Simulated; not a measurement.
# MoRb2F6, LDA +U with spin-orbit coupling: a self-consistent calculation at fixed positions

Program: an electronic-structure code (development build), plane waves with its own PAW datasets. The cell is a known structure type with other elements put in, at an estimated volume. It was generated, and needn't be a real material.

## Input

Lengths are in Å, energies in eV and positions fractional. Keys for the starting density, mixing and convergence are left out.

```yaml
crystal:
  lattice:
    - [0.0, 4.28848281, 4.28848281]
    - [4.28848281, 0.0, 4.28848281]
    - [4.28848281, 4.28848281, 0.0]
  atoms:
    - { symbol: Mo, position: [0.0, 0.0, 0.0] }
    - { symbol: Rb, position: [0.25, 0.25, 0.25] }
    - { symbol: Rb, position: [0.75, 0.75, 0.75] }
    - { symbol: F, position: [0.776148616, 0.223851384, 0.223851384] }
    - { symbol: F, position: [0.223851384, 0.776148616, 0.776148616] }
    - { symbol: F, position: [0.223851384, 0.776148616, 0.223851384] }
    - { symbol: F, position: [0.776148616, 0.223851384, 0.776148616] }
    - { symbol: F, position: [0.223851384, 0.223851384, 0.776148616] }
    - { symbol: F, position: [0.776148616, 0.776148616, 0.223851384] }
kpoints:
  mp_grid: { grid: [4, 4, 4], shift: [0.0, 0.0, 0.0] }
magnetization:
  noncollinear: true
  spin_orbit: true
scf:
  occupations: { method: fermi_dirac }
hamiltonian:
  pseudopotentials: { kind: paw_fr }
  xc: lda
  hubbard:
    projectors: all-electron-ortho-atomic
    sites: [{ species: Mo, l: d, u: 3.27, j: 0.9 }]
basis:
  ecutwfc: 420
```

## Result

- Free energy: -15953.6646 eV per cell, -1772.6294 eV per atom (its zero depends on the PAW datasets)
- Energy extrapolated to zero smearing: -15953.6594 eV per cell
- Valence electrons: 74
- k-points at the start of the run: 36 (the crystal's symmetry wasn't imposed)
- Spin: spinor wavefunctions, with every site's spin moment under 0.01 μB

Electrons near each atom are the smooth valence density's integral over a sphere (radii in Å: Mo 1.40, Rb 1.40, F 0.96). The spheres may overlap, only waves up to 11 Å⁻¹ are summed, and the values aren't ionic charges.

| Atom | Electrons |
|---|---|
| Mo 1 | 13.62 |
| Rb 2 | 7.43 |
| Rb 3 | 7.43 |
| F 4 | 6.72 |
| F 5 | 6.72 |
| F 6 | 6.72 |
| F 7 | 6.72 |
| F 8 | 6.72 |
| F 9 | 6.72 |

Eigenvalues of the Hubbard occupation matrices (spin and orbital together):

- Mo 1 4d: 0.22 0.22 0.23 0.23 0.29 0.29 0.30 0.30 0.98 0.98

Long-wave Fourier components of the smooth valence density, as its integral over the cell times exp(-iG·r), in electrons:

| h k l | d, Å | Re | Im |
|---|---|---|---|
| 0 0 1 | 4.952 | 16.9 | 0.00 |
| 0 1 0 | 4.952 | 16.9 | 0.00 |
| 1 0 0 | 4.952 | 16.9 | 0.00 |
| 1 1 1 | 4.952 | 16.9 | 0.00 |
| 0 1 1 | 4.288 | 11.4 | 0.00 |
| 1 0 1 | 4.288 | 11.4 | 0.00 |
| 1 1 0 | 4.288 | 11.4 | 0.00 |
| 0 1 -1 | 3.032 | 6.27 | 0.00 |
| 1 0 -1 | 3.032 | 6.26 | 0.00 |
| 1 1 2 | 3.032 | 6.27 | 0.00 |
| 1 2 1 | 3.032 | 6.26 | 0.00 |
| 1 -1 0 | 3.032 | 6.27 | 0.00 |
| 2 1 1 | 3.032 | 6.27 | 0.00 |
| 0 1 2 | 2.586 | 4.96 | 0.00 |

A later search on this cell and these settings reached a state 90 meV per atom lower, so the state above isn't the ground state.
